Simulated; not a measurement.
# TmB3, PBE: a self-consistent calculation at fixed positions

Program: an electronic-structure code (development build), plane waves with its own PAW datasets. The cell is a known structure type with other elements put in, at an estimated volume. It was generated, and needn't be a real material.

## Input

Lengths are in Å, energies in eV and positions fractional. Keys for the starting density, mixing and convergence are left out.

```yaml
crystal:
  lattice:
    - [3.461428, 0.0, 0.0]
    - [0.0, 3.461428, 0.0]
    - [0.0, 0.0, 3.461428]
  atoms:
    - { symbol: Tm, position: [0.0, 0.0, 0.0] }
    - { symbol: B, position: [0.0, 0.5, 0.5] }
    - { symbol: B, position: [0.5, 0.0, 0.5] }
    - { symbol: B, position: [0.5, 0.5, 0.0] }
kpoints:
  mp_grid: { grid: [5, 5, 5], shift: [0.0, 0.0, 0.0] }
magnetization:
  spin_polarized: false
scf:
  occupations: { method: fermi_dirac, width: 0.107 }
  lower_state_search: "off"
hamiltonian:
  pseudopotentials: { kind: paw }
  xc: pbe
basis:
  ecutwfc: 420
```

## Result

- Free energy: -13375.7342 eV per cell, -3343.9335 eV per atom (its zero depends on the PAW datasets)
- Energy extrapolated to zero smearing: -13375.6004 eV per cell
- Valence electrons: 32
- k-points at the start of the run: 10
- Spin: not polarised

Electrons near each atom are the smooth valence density's integral over a sphere (radii in Å: Tm 1.40, B 1.15). The spheres may overlap, only waves up to 11 Å⁻¹ are summed, and the values aren't ionic charges.

| Atom | Electrons |
|---|---|
| Tm 1 | 21.60 |
| B 2 | 2.51 |
| B 3 | 2.51 |
| B 4 | 2.51 |

Long-wave Fourier components of the smooth valence density, as its integral over the cell times exp(-iG·r), in electrons:

| h k l | d, Å | Re | Im |
|---|---|---|---|
| 0 0 1 | 3.461 | 15.5 | 0.00 |
| 0 1 0 | 3.461 | 15.5 | 0.00 |
| 1 0 0 | 3.461 | 15.5 | 0.00 |
| 0 1 1 | 2.448 | 12.8 | 0.00 |
| 0 1 -1 | 2.448 | 12.8 | 0.00 |
| 1 0 1 | 2.448 | 12.8 | 0.00 |
| 1 0 -1 | 2.448 | 12.8 | 0.00 |
| 1 1 0 | 2.448 | 12.8 | 0.00 |
| 1 -1 0 | 2.448 | 12.8 | 0.00 |
| 1 1 1 | 1.998 | 12.6 | 0.00 |
| 1 1 -1 | 1.998 | 12.6 | 0.00 |
| 1 -1 1 | 1.998 | 12.6 | 0.00 |
| 1 -1 -1 | 1.998 | 12.6 | 0.00 |
| 0 0 2 | 1.731 | 10.2 | 0.00 |

This state isn't known to be the ground state.
